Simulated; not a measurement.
# P2HfCo2, r2SCAN: a self-consistent calculation at fixed positions

Program: an electronic-structure code (development build), plane waves with its own PAW datasets. The cell is a known structure type with other elements put in, then strained and with its atoms displaced. It was generated, and needn't be a real material.

## Input

Lengths are in Å, energies in eV and positions fractional. Keys for the starting density, mixing and convergence are left out.

```yaml
crystal:
  lattice:
    - [0.003318, 3.73004, -0.010123]
    - [3.736513, 0.003318, -0.019319]
    - [1.899475, 1.882168, -5.702911]
  atoms:
    - { symbol: P, position: [0.356289, 0.364254, 0.288168] }
    - { symbol: P, position: [0.609351, 0.617347, 0.697013] }
    - { symbol: Hf, position: [0.068856, 0.049384, 0.005592] }
    - { symbol: Co, position: [0.742368, 0.278696, 0.491127] }
    - { symbol: Co, position: [0.183032, 0.720263, 0.524829] }
kpoints:
  mp_grid: { grid: [5, 5, 3], shift: [0.5, 0.5, 0.0] }
magnetization:
  spin_polarized: false
scf:
  occupations: { method: fermi_dirac, width: 0.0377 }
  lower_state_search: "off"
hamiltonian:
  pseudopotentials: { kind: paw }
  xc: r2scan
basis:
  ecutwfc: 500
```

## Result

- Free energy: -27516.0912 eV per cell, -5503.2182 eV per atom (its zero depends on the PAW datasets)
- Energy extrapolated to zero smearing: -27516.0774 eV per cell
- Valence electrons: 70
- k-points at the start of the run: 38
- Spin: not polarised

Electrons near each atom are the smooth valence density's integral over a sphere (radii in Å: P 1.39, Hf 1.40, Co 1.39). The spheres may overlap, only waves up to 11 Å⁻¹ are summed, and the values aren't ionic charges.

| Atom | Electrons |
|---|---|
| P 1 | 4.98 |
| P 2 | 5.45 |
| Hf 3 | 23.62 |
| Co 4 | 17.48 |
| Co 5 | 17.45 |

Long-wave Fourier components of the smooth valence density, as its integral over the cell times exp(-iG·r), in electrons:

| h k l | d, Å | Re | Im |
|---|---|---|---|
| 0 0 1 | 5.688 | -10.2 | 0.65 |
| 0 1 1 | 3.561 | 17.8 | -6.88 |
| 1 0 1 | 3.550 | 12.4 | -9.43 |
| 0 1 0 | 3.539 | 9.67 | -6.07 |
| 1 0 0 | 3.539 | 18.8 | -7.22 |
| 0 0 2 | 2.844 | 38.0 | -3.89 |
| 0 1 2 | 2.675 | 18.0 | -5.62 |
| 1 0 2 | 2.666 | 15.8 | -7.25 |
| 1 0 -1 | 2.652 | 10.3 | -7.98 |
| 0 1 -1 | 2.648 | 24.2 | -3.91 |
| 1 1 1 | 2.642 | -8.82 | -14.8 |
| 1 -1 0 | 2.638 | -4.76 | -7.25 |
| 1 1 2 | 2.406 | 30.7 | -7.84 |
| 1 -1 -1 | 2.396 | 35.1 | 4.86 |

This state isn't known to be the ground state.
